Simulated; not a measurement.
# Hg2Bi4Cd4S2, r2SCAN +U: a self-consistent calculation at fixed positions

Program: an electronic-structure code (development build), plane waves with its own PAW datasets. The cell is a known structure type with other elements put in, then strained and with its atoms displaced. It was generated, and needn't be a real material.

## Input

Lengths are in Å, energies in eV and positions fractional. Keys for the starting density, mixing and convergence are left out.

```yaml
crystal:
  lattice:
    - [-0.106996, 7.270511, -0.103113]
    - [6.681784, -3.734403, -0.04491]
    - [0.098991, 0.098049, -6.867841]
  atoms:
    - { symbol: Hg, position: [0.019002, 0.987364, 0.043866] }
    - { symbol: Hg, position: [0.971418, 0.97323, 0.591536] }
    - { symbol: Bi, position: [0.50081, 0.681816, 0.241019] }
    - { symbol: Bi, position: [0.495458, 0.347866, 0.70884] }
    - { symbol: Bi, position: [0.835697, 0.325213, 0.250225] }
    - { symbol: Bi, position: [0.175982, 0.672934, 0.736258] }
    - { symbol: Cd, position: [0.446407, 0.292024, 0.313101] }
    - { symbol: Cd, position: [0.583473, 0.69789, 0.824634] }
    - { symbol: Cd, position: [0.141494, 0.703577, 0.337771] }
    - { symbol: Cd, position: [0.874237, 0.315043, 0.837848] }
    - { symbol: S, position: [0.755301, 0.9871, 0.342131] }
    - { symbol: S, position: [0.239995, 0.001538, 0.844598] }
kpoints:
  mp_grid: { grid: [3, 3, 3], shift: [0.0, 0.5, 0.0] }
magnetization:
  spin_polarized: false
scf:
  occupations: { method: fermi_dirac }
  lower_state_search: "off"
hamiltonian:
  pseudopotentials: { kind: paw }
  xc: r2scan
  hubbard:
    projectors: all-electron-ortho-atomic
    sites: [{ species: Cd, l: d, u_eff: 2.16 }]
basis:
  ecutwfc: 500
```

## Result

- Free energy: -112175.7708 eV per cell, -9347.9809 eV per atom (its zero depends on the PAW datasets)
- Energy extrapolated to zero smearing: -112175.6800 eV per cell
- Valence electrons: 192
- k-points at the start of the run: 14
- Spin: not polarised

Electrons near each atom are the smooth valence density's integral over a sphere (radii in Å: Hg 1.40, Bi 1.40, Cd 1.40, S 1.32). The spheres may overlap, only waves up to 11 Å⁻¹ are summed, and the values aren't ionic charges.

| Atom | Electrons |
|---|---|
| Hg 1 | 18.89 |
| Hg 2 | 18.67 |
| Bi 3 | 13.10 |
| Bi 4 | 13.01 |
| Bi 5 | 13.03 |
| Bi 6 | 13.04 |
| Cd 7 | 18.79 |
| Cd 8 | 18.86 |
| Cd 9 | 18.84 |
| Cd 10 | 18.80 |
| S 11 | 5.67 |
| S 12 | 5.95 |

Eigenvalues of the Hubbard occupation matrices (for one spin):

- Cd 7 4d: 1.00 1.00 1.00 1.00 1.00
- Cd 8 4d: 0.99 1.00 1.00 1.00 1.00
- Cd 9 4d: 0.99 1.00 1.00 1.00 1.00
- Cd 10 4d: 0.99 1.00 1.00 1.00 1.00

Long-wave Fourier components of the smooth valence density, as its integral over the cell times exp(-iG·r), in electrons:

| h k l | d, Å | Re | Im |
|---|---|---|---|
| 0 0 1 | 6.864 | -0.27 | 3.87 |
| 0 1 0 | 6.624 | -2.10 | 6.33 |
| 1 -1 0 | 6.454 | 13.9 | -4.19 |
| 1 0 0 | 6.291 | 13.7 | 2.24 |
| 0 1 1 | 4.838 | -1.66 | -1.99 |
| 1 0 1 | 4.731 | -4.65 | 17.6 |
| 1 -1 1 | 4.729 | -4.64 | 20.5 |
| 0 1 -1 | 4.697 | 6.27 | -2.48 |
| 1 -1 -1 | 4.675 | 10.7 | 3.18 |
| 1 0 -1 | 4.549 | 13.0 | 4.24 |
| 1 -2 0 | 3.825 | 62.8 | -7.53 |
| 1 1 0 | 3.724 | 58.4 | 2.02 |
| 2 -1 0 | 3.633 | -52.1 | 4.99 |
| 0 0 2 | 3.432 | -51.6 | 27.2 |

This state isn't known to be the ground state.
